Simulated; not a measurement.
# Cu8Si4Mg4S16, r2SCAN: a self-consistent calculation at fixed positions

Program: an electronic-structure code (development build), plane waves with its own PAW datasets. The cell is a slab in vacuum. It was generated, and needn't be a real material.

## Input

Lengths are in Å, energies in eV and positions fractional. Keys for the starting density, mixing and convergence are left out.

```yaml
crystal:
  lattice:
    - [7.725093, 0.0, 0.0]
    - [0.029145, 6.544131, 0.0]
    - [0.0, 0.0, 27.68796838]
  atoms:
    - { symbol: Cu, position: [0.243606, 0.178965, 0.42481884] }
    - { symbol: Cu, position: [0.280687, 0.168173, 0.65040217] }
    - { symbol: Cu, position: [0.251373, 0.840119, 0.3072096] }
    - { symbol: Cu, position: [0.252095, 0.798746, 0.53911462] }
    - { symbol: Cu, position: [0.757667, 0.182476, 0.41808933] }
    - { symbol: Cu, position: [0.742706, 0.182084, 0.65445582] }
    - { symbol: Cu, position: [0.759389, 0.838665, 0.30842375] }
    - { symbol: Cu, position: [0.759403, 0.817856, 0.53523139] }
    - { symbol: Si, position: [0.987137, 0.321352, 0.30699255] }
    - { symbol: Si, position: [0.005117, 0.314017, 0.53151604] }
    - { symbol: Si, position: [0.493202, 0.656053, 0.41863451] }
    - { symbol: Si, position: [0.505542, 0.661111, 0.65334087] }
    - { symbol: Mg, position: [0.996274, 0.670216, 0.41945439] }
    - { symbol: Mg, position: [0.023105, 0.660205, 0.64572958] }
    - { symbol: Mg, position: [0.52728, 0.35039, 0.31053324] }
    - { symbol: Mg, position: [0.491413, 0.317475, 0.5354849] }
    - { symbol: S, position: [0.229355, 0.146299, 0.33644912] }
    - { symbol: S, position: [0.247764, 0.161675, 0.56619971] }
    - { symbol: S, position: [0.28942, 0.839445, 0.4474484] }
    - { symbol: S, position: [0.29354, 0.820587, 0.68329769] }
    - { symbol: S, position: [0.77198, 0.158127, 0.34112935] }
    - { symbol: S, position: [0.776896, 0.161102, 0.56050883] }
    - { symbol: S, position: [0.72636, 0.828731, 0.44870324] }
    - { symbol: S, position: [0.749355, 0.83364, 0.68072441] }
    - { symbol: S, position: [0.002099, 0.293851, 0.4539456] }
    - { symbol: S, position: [0.024039, 0.312013, 0.69300745] }
    - { symbol: S, position: [0.499102, 0.676864, 0.34355933] }
    - { symbol: S, position: [0.514034, 0.652614, 0.57431634] }
    - { symbol: S, position: [0.008855, 0.676949, 0.33453973] }
    - { symbol: S, position: [0.026858, 0.61913, 0.56007133] }
    - { symbol: S, position: [0.515464, 0.384882, 0.45310451] }
    - { symbol: S, position: [0.494312, 0.342173, 0.67751439] }
kpoints:
  mp_grid: { grid: [3, 3, 1], shift: [0.0, 0.0, 0.0] }
magnetization:
  spin_polarized: false
scf:
  occupations: { method: fermi_dirac }
  lower_state_search: "off"
hamiltonian:
  pseudopotentials: { kind: paw }
  xc: r2scan
efield:
  axis: 3
  dipole_correction: true
basis:
  ecutwfc: 500
```

## Result

- Free energy: -77821.5645 eV per cell, -2431.9239 eV per atom (its zero depends on the PAW datasets)
- Energy extrapolated to zero smearing: -77821.4095 eV per cell
- Valence electrons: 304
- k-points at the start of the run: 5
- Spin: not polarised

Electrons near each atom are the smooth valence density's integral over a sphere (radii in Å: Cu 1.40, Si 1.40, Mg 1.40, S 1.32). The spheres may overlap, only waves up to 11 Å⁻¹ are summed, and the values aren't ionic charges.

| Atom | Electrons |
|---|---|
| Cu 1 | 18.61 |
| Cu 2 | 18.59 |
| Cu 3 | 18.60 |
| Cu 4 | 18.51 |
| Cu 5 | 18.74 |
| Cu 6 | 18.32 |
| Cu 7 | 18.44 |
| Cu 8 | 18.41 |
| Si 9 | 3.24 |
| Si 10 | 3.73 |
| Si 11 | 4.10 |
| Si 12 | 3.74 |
| Mg 13 | 8.97 |
| Mg 14 | 8.91 |
| Mg 15 | 8.89 |
| Mg 16 | 9.19 |
| S 17 | 5.44 |
| S 18 | 5.45 |
| S 19 | 5.50 |
| S 20 | 5.42 |
| S 21 | 5.64 |
| S 22 | 5.44 |
| S 23 | 5.44 |
| S 24 | 5.29 |
| S 25 | 5.62 |
| S 26 | 5.10 |
| S 27 | 5.59 |
| S 28 | 5.50 |
| S 29 | 5.44 |
| S 30 | 5.58 |
| S 31 | 5.61 |
| S 32 | 5.48 |

Long-wave Fourier components of the smooth valence density, as its integral over the cell times exp(-iG·r), in electrons:

| h k l | d, Å | Re | Im |
|---|---|---|---|
| 0 0 1 | 27.688 | -211 | -15.3 |
| 0 0 2 | 13.844 | 27.9 | 6.43 |
| 0 0 3 | 9.229 | 71.5 | 12.5 |
| 1 0 0 | 7.725 | -1.76 | -0.74 |
| 1 0 1 | 7.441 | 4.66 | -0.42 |
| 1 0 -1 | 7.441 | -3.54 | 2.51 |
| 0 0 4 | 6.922 | -32.2 | -9.67 |
| 1 0 2 | 6.746 | -3.99 | 3.30 |
| 1 0 -2 | 6.746 | 6.99 | -6.55 |
| 0 1 0 | 6.544 | 39.1 | -0.70 |
| 0 1 1 | 6.369 | -2.61 | -5.12 |
| 0 1 -1 | 6.369 | -47.4 | 10.5 |
| 1 0 3 | 5.924 | 3.03 | -7.68 |
| 1 0 -3 | 5.924 | -4.43 | 10.8 |

This state isn't known to be the ground state.
